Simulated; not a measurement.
# Pb4, PBE: a self-consistent calculation at fixed positions

Program: an electronic-structure code (development build), plane waves with its own PAW datasets. The cell is strained, with displaced atoms. It was generated, and needn't be a real material.

## Input

Lengths are in Å, energies in eV and positions fractional. Keys for the starting density, mixing and convergence are left out.

```yaml
crystal:
  lattice:
    - [-2.439058, -0.040637, 2.466927]
    - [2.449417, -4.98617, 2.55856]
    - [2.443129, 4.898608, 2.389724]
  atoms:
    - { symbol: Pb, position: [0.990764, 0.998458, 0.026658] }
    - { symbol: Pb, position: [0.110791, 0.510196, 0.49627] }
    - { symbol: Pb, position: [0.603853, 0.965788, 0.535854] }
    - { symbol: Pb, position: [0.472922, 0.518612, 0.987405] }
kpoints:
  mp_grid: { grid: [5, 3, 3], shift: [0.0, 0.0, 0.0] }
magnetization:
  spin_polarized: false
scf:
  occupations: { method: fermi_dirac }
  lower_state_search: "off"
hamiltonian:
  pseudopotentials: { kind: paw }
  xc: pbe
basis:
  ecutwfc: 420
```

## Result

- Free energy: -47625.3726 eV per cell, -11906.3431 eV per atom (its zero depends on the PAW datasets)
- Energy extrapolated to zero smearing: -47625.3355 eV per cell
- Valence electrons: 56
- k-points at the start of the run: 23
- Spin: not polarised

Electrons near each atom are the smooth valence density's integral over a sphere (radii in Å: Pb 1.40). The spheres may overlap, only waves up to 11 Å⁻¹ are summed, and the values aren't ionic charges.

| Atom | Electrons |
|---|---|
| Pb 1 | 11.99 |
| Pb 2 | 12.01 |
| Pb 3 | 12.00 |
| Pb 4 | 11.99 |

Long-wave Fourier components of the smooth valence density, as its integral over the cell times exp(-iG·r), in electrons:

| h k l | d, Å | Re | Im |
|---|---|---|---|
| 0 1 0 | 5.756 | -0.16 | 4.64 |
| 0 0 1 | 5.623 | 0.09 | 1.27 |
| 0 1 -1 | 4.940 | 1.03 | -1.53 |
| 0 1 1 | 3.478 | -0.11 | -1.28 |
| 1 0 0 | 3.468 | -0.12 | -1.24 |
| 0 2 -1 | 3.006 | 1.14 | -4.33 |
| 1 1 0 | 3.001 | 2.72 | 9.18 |
| 1 0 -1 | 2.958 | 1.01 | 2.78 |
| 0 1 -2 | 2.949 | -1.67 | 9.77 |
| 1 0 1 | 2.946 | -0.87 | -3.67 |
| 1 -1 0 | 2.942 | 3.67 | 12.3 |
| 0 2 0 | 2.878 | 27.6 | 0.55 |
| 1 1 -1 | 2.870 | 26.0 | -5.05 |
| 0 0 2 | 2.811 | 26.6 | -3.89 |

This state isn't known to be the ground state.
